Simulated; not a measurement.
# Tl2S4Cr2, r2SCAN +U: a self-consistent calculation at fixed positions

Program: an electronic-structure code (development build), plane waves with its own PAW datasets. The cell matches entry 1530653 of the Crystallography Open Database, at 0.996 times its volume per atom. It carries a charge of -1 e.

## Input

Lengths are in Å, energies in eV and positions fractional. Keys for the starting density, mixing and convergence are left out.

```yaml
crystal:
  lattice:
    - [1.76689147, 1.02011264, 7.29796092]
    - [-3.53378293, 2.04022528, 14.59592184]
    - [0.0, -2.04023527, 7.29796092]
  atoms:
    - { symbol: Tl, position: [0.1667, 0.08335, 0.1667], spin: 0.0 }
    - { symbol: Tl, position: [0.1667, 0.58335, 0.1667], spin: 0.0 }
    - { symbol: S, position: [0.39, 0.195, 0.39], spin: 0.0 }
    - { symbol: S, position: [0.39, 0.695, 0.39], spin: 0.0 }
    - { symbol: Cr, position: [0.0, 0.0, 0.0], spin: 3.0 }
    - { symbol: Cr, position: [0.0, 0.5, 0.0], spin: 3.0 }
    - { symbol: S, position: [0.61, 0.305, 0.61], spin: 0.0 }
    - { symbol: S, position: [0.61, 0.805, 0.61], spin: 0.0 }
kpoints:
  mp_grid: { grid: [6, 3, 6], shift: [0.0, 0.5, 0.0] }
magnetization:
  spin_polarized: true
scf:
  occupations: { method: fermi_dirac }
  lower_state_search: "off"
hamiltonian:
  pseudopotentials: { kind: paw }
  xc: r2scan
  hubbard:
    projectors: all-electron-ortho-atomic
    sites: [{ species: Cr, l: d, u_eff: 4.65 }]
total_charge: -1
basis:
  ecutwfc: 500
```

## Result

- Free energy: -33297.0295 eV per cell, -4162.1287 eV per atom (its zero depends on the PAW datasets)
- Energy extrapolated to zero smearing: -33296.9999 eV per cell
- Valence electrons: 79
- k-points at the start of the run: 34
- Spin: collinear
- Total spin moment of the cell: about 6.9 μB

Electrons near each atom are the smooth valence density's integral over a sphere (radii in Å: Tl 1.40, S 1.32, Cr 1.40). The spheres may overlap, only waves up to 11 Å⁻¹ are summed, and the values aren't ionic charges. The spin moments are the program's own, from other spheres that don't overlap.

| Atom | Electrons | Spin moment, μB |
|---|---|---|
| Tl 1 | 11.27 | 0.07 |
| Tl 2 | 11.27 | 0.07 |
| S 3 | 5.55 | -0.17 |
| S 4 | 5.55 | -0.17 |
| Cr 5 | 13.55 | 3.22 |
| Cr 6 | 13.55 | 3.22 |
| S 7 | 5.56 | -0.16 |
| S 8 | 5.56 | -0.16 |

Long-wave Fourier components of the smooth valence density, as the integral over the cell of the density times exp(-iG·r), in electrons:

| h k l | d, Å | Re | Im |
|---|---|---|---|
| 1 2 1 | 7.298 | 13.0 | 0.02 |
| 2 4 2 | 3.649 | 29.9 | -0.02 |
| 1 0 0 | 3.031 | 17.4 | -12.1 |
| 0 0 1 | 3.031 | 17.4 | -12.1 |
| 0 2 0 | 3.031 | 17.4 | -12.1 |
| 0 2 1 | 2.947 | 13.7 | -11.8 |
| 1 2 0 | 2.947 | 13.7 | -11.8 |
| 1 0 1 | 2.947 | 13.7 | -11.8 |
| 2 2 1 | 2.671 | 3.29 | 10.5 |
| 1 2 2 | 2.671 | 3.29 | 10.5 |
| 1 4 1 | 2.671 | 3.29 | 10.5 |
| 1 4 2 | 2.508 | 29.0 | 9.67 |
| 2 4 1 | 2.508 | 29.0 | 9.67 |
| 2 2 2 | 2.508 | 29.0 | 9.67 |

This state isn't known to be the ground state.
